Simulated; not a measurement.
# PdCl4Ag2, r2SCAN: a self-consistent calculation at fixed positions

Program: an electronic-structure code (development build), plane waves with its own PAW datasets. The cell is a known structure type with other elements put in, at an estimated volume. It was generated, and needn't be a real material.

## Input

Lengths are in Å, energies in eV and positions fractional. Keys for the starting density, mixing and convergence are left out.

```yaml
crystal:
  lattice:
    - [6.990368, 0.0, 0.0]
    - [0.0, 6.990368, 0.0]
    - [0.0, 0.0, 4.178802]
  atoms:
    - { symbol: Pd, position: [0.0, 0.0, 0.0] }
    - { symbol: Cl, position: [0.2278, 0.2278, 0.0] }
    - { symbol: Cl, position: [0.7722, 0.2278, 0.0] }
    - { symbol: Cl, position: [0.7722, 0.7722, 0.0] }
    - { symbol: Cl, position: [0.2278, 0.7722, 0.0] }
    - { symbol: Ag, position: [0.0, 0.5, 0.5] }
    - { symbol: Ag, position: [0.5, 0.0, 0.5] }
kpoints:
  mp_grid: { grid: [3, 3, 4], shift: [0.5, 0.5, 0.0] }
magnetization:
  spin_polarized: false
scf:
  occupations: { method: fermi_dirac }
  lower_state_search: "off"
hamiltonian:
  pseudopotentials: { kind: paw }
  xc: r2scan
basis:
  ecutwfc: 500
```

## Result

- Free energy: -26530.8549 eV per cell, -3790.1221 eV per atom (its zero depends on the PAW datasets)
- Energy extrapolated to zero smearing: -26530.8549 eV per cell
- Valence electrons: 84
- k-points at the start of the run: 9
- Spin: not polarised

Electrons near each atom are the smooth valence density's integral over a sphere (radii in Å: Pd 1.40, Cl 1.28, Ag 1.40). The spheres may overlap, only waves up to 11 Å⁻¹ are summed, and the values aren't ionic charges.

| Atom | Electrons |
|---|---|
| Pd 1 | 17.58 |
| Cl 2 | 6.23 |
| Cl 3 | 6.23 |
| Cl 4 | 6.23 |
| Cl 5 | 6.23 |
| Ag 6 | 17.65 |
| Ag 7 | 17.65 |

Long-wave Fourier components of the smooth valence density, as its integral over the cell times exp(-iG·r), in electrons:

| h k l | d, Å | Re | Im |
|---|---|---|---|
| 0 1 0 | 6.990 | 19.8 | 0.00 |
| 1 0 0 | 6.990 | 19.8 | 0.00 |
| 1 1 0 | 4.943 | -16.6 | 0.00 |
| 1 -1 0 | 4.943 | -16.6 | 0.00 |
| 0 0 1 | 4.179 | 3.53 | 0.00 |
| 0 1 1 | 3.587 | 15.4 | 0.00 |
| 0 1 -1 | 3.587 | 15.4 | 0.00 |
| 1 0 1 | 3.587 | 15.4 | 0.00 |
| 1 0 -1 | 3.587 | 15.4 | 0.00 |
| 0 2 0 | 3.495 | 24.5 | 0.00 |
| 2 0 0 | 3.495 | 24.5 | 0.00 |
| 1 1 1 | 3.191 | 38.7 | 0.00 |
| 1 1 -1 | 3.191 | 38.7 | 0.00 |
| 1 -1 1 | 3.191 | 38.7 | 0.00 |

This state isn't known to be the ground state.
